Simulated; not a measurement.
# K2HgO2, PBEsol with spin-orbit coupling: a self-consistent calculation at fixed positions

Program: an electronic-structure code (development build), plane waves with its own PAW datasets. The cell is strained, with displaced atoms. It was generated, and needn't be a real material.

## Input

Lengths are in Å, energies in eV and positions fractional. Keys for the starting density, mixing and convergence are left out.

```yaml
crystal:
  lattice:
    - [0.00093, 3.974242, -0.000346]
    - [3.982156, 0.00093, -0.003331]
    - [1.997428, 1.988197, -7.05948]
  atoms:
    - { symbol: K, position: [0.347687, 0.314872, 0.357367] }
    - { symbol: K, position: [0.641718, 0.701035, 0.651383] }
    - { symbol: Hg, position: [0.993552, 0.030584, 0.989912] }
    - { symbol: O, position: [0.125415, 0.139952, 0.735865] }
    - { symbol: O, position: [0.849332, 0.851078, 0.295288] }
kpoints:
  mp_grid: { grid: [5, 5, 3], shift: [0.5, 0.5, 0.5] }
magnetization:
  noncollinear: true
  spin_orbit: true
scf:
  occupations: { method: fermi_dirac }
hamiltonian:
  pseudopotentials: { kind: paw_fr }
  xc: pbesol
basis:
  ecutwfc: 420
```

## Result

- Free energy: -17861.4215 eV per cell, -3572.2843 eV per atom (its zero depends on the PAW datasets)
- Energy extrapolated to zero smearing: -17861.4215 eV per cell
- Valence electrons: 50
- k-points at the start of the run: 38
- Spin: spinor wavefunctions, with every site's spin moment under 0.01 μB

Electrons near each atom are the smooth valence density's integral over a sphere (radii in Å: K 1.40, Hg 1.40, O 0.95). The spheres may overlap, only waves up to 11 Å⁻¹ are summed, and the values aren't ionic charges.

| Atom | Electrons |
|---|---|
| K 1 | 7.86 |
| K 2 | 7.87 |
| Hg 3 | 19.01 |
| O 4 | 5.70 |
| O 5 | 5.49 |

Long-wave Fourier components of the smooth valence density, as the integral over the cell of the density times exp(-iG·r), in electrons:

| h k l | d, Å | Re | Im |
|---|---|---|---|
| 0 0 1 | 7.058 | 6.42 | 1.52 |
| 0 1 1 | 3.834 | 14.9 | -1.88 |
| 0 1 0 | 3.831 | 16.5 | -2.39 |
| 1 0 1 | 3.826 | 17.8 | 1.36 |
| 1 0 0 | 3.825 | 14.0 | 0.90 |
| 0 0 2 | 3.529 | 1.45 | 3.77 |
| 0 1 2 | 3.042 | 14.9 | -0.61 |
| 0 1 -1 | 3.037 | 13.9 | -4.39 |
| 1 0 2 | 3.036 | 13.9 | 2.79 |
| 1 0 -1 | 3.036 | 14.9 | -1.03 |
| 1 1 1 | 2.814 | 29.7 | -1.37 |
| 1 -1 0 | 2.812 | 29.0 | 3.91 |
| 1 1 2 | 2.615 | 3.66 | 0.31 |
| 1 -1 -1 | 2.614 | 6.46 | 1.27 |

This state isn't known to be the ground state.
